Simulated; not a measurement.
# Cs2Zr2Ag2Se6, r2SCAN: a self-consistent calculation at fixed positions

Program: an electronic-structure code (development build), plane waves with its own PAW datasets. The cell is a known structure type with other elements put in, at an estimated volume. It was generated, and needn't be a real material.

## Input

Lengths are in Å, energies in eV and positions fractional. Keys for the starting density, mixing and convergence are left out.

```yaml
crystal:
  lattice:
    - [4.199889, 0.0, 0.0]
    - [2.099945, -7.79503, 0.0]
    - [0.0, 0.0, -10.79488]
  atoms:
    - { symbol: Cs, position: [0.74485, 0.5103, 0.75] }
    - { symbol: Cs, position: [0.25515, 0.4897, 0.25] }
    - { symbol: Zr, position: [0.0, 0.0, 0.0] }
    - { symbol: Zr, position: [0.0, 0.0, 0.5] }
    - { symbol: Ag, position: [0.45835, 0.0833, 0.75] }
    - { symbol: Ag, position: [0.54165, 0.9167, 0.25] }
    - { symbol: Se, position: [0.06044, 0.87912, 0.75] }
    - { symbol: Se, position: [0.93956, 0.12088, 0.25] }
    - { symbol: Se, position: [0.37864, 0.24272, 0.96002] }
    - { symbol: Se, position: [0.62136, 0.75728, 0.46002] }
    - { symbol: Se, position: [0.62136, 0.75728, 0.03998] }
    - { symbol: Se, position: [0.37864, 0.24272, 0.53998] }
kpoints:
  mp_grid: { grid: [5, 3, 2], shift: [0.0, 0.0, 0.0] }
magnetization:
  spin_polarized: false
scf:
  occupations: { method: fermi_dirac }
  lower_state_search: "off"
hamiltonian:
  pseudopotentials: { kind: paw }
  xc: r2scan
basis:
  ecutwfc: 500
```

## Result

- Free energy: -67853.1470 eV per cell, -5654.4289 eV per atom (its zero depends on the PAW datasets)
- Energy extrapolated to zero smearing: -67853.1433 eV per cell
- Valence electrons: 176
- k-points at the start of the run: 16
- Spin: not polarised

Electrons near each atom are the smooth valence density's integral over a sphere (radii in Å: Cs 1.40, Zr 1.40, Ag 1.40, Se 1.40). The spheres may overlap, only waves up to 11 Å⁻¹ are summed, and the values aren't ionic charges.

| Atom | Electrons |
|---|---|
| Cs 1 | 6.70 |
| Cs 2 | 6.70 |
| Zr 3 | 9.61 |
| Zr 4 | 9.61 |
| Ag 5 | 18.17 |
| Ag 6 | 18.17 |
| Se 7 | 15.12 |
| Se 8 | 15.12 |
| Se 9 | 15.06 |
| Se 10 | 15.06 |
| Se 11 | 15.06 |
| Se 12 | 15.06 |

Long-wave Fourier components of the smooth valence density, as its integral over the cell times exp(-iG·r), in electrons:

| h k l | d, Å | Re | Im |
|---|---|---|---|
| 0 1 0 | 7.795 | 61.3 | 0.00 |
| 0 1 1 | 6.320 | 10.7 | 0.00 |
| 0 1 -1 | 6.320 | -10.7 | 0.00 |
| 0 0 2 | 5.397 | -5.86 | 0.00 |
| 0 1 2 | 4.438 | -17.5 | 0.00 |
| 0 1 -2 | 4.438 | -17.5 | 0.00 |
| 1 0 0 | 4.055 | -27.4 | 0.00 |
| 1 1 0 | 4.055 | -27.4 | 0.00 |
| 0 2 0 | 3.897 | -10.6 | 0.00 |
| 1 1 1 | 3.796 | -16.6 | 0.00 |
| 1 1 -1 | 3.796 | 16.6 | 0.00 |
| 1 0 1 | 3.796 | 16.6 | 0.00 |
| 1 0 -1 | 3.796 | -16.6 | 0.00 |
| 0 2 1 | 3.666 | 2.41 | 0.00 |

This state isn't known to be the ground state.
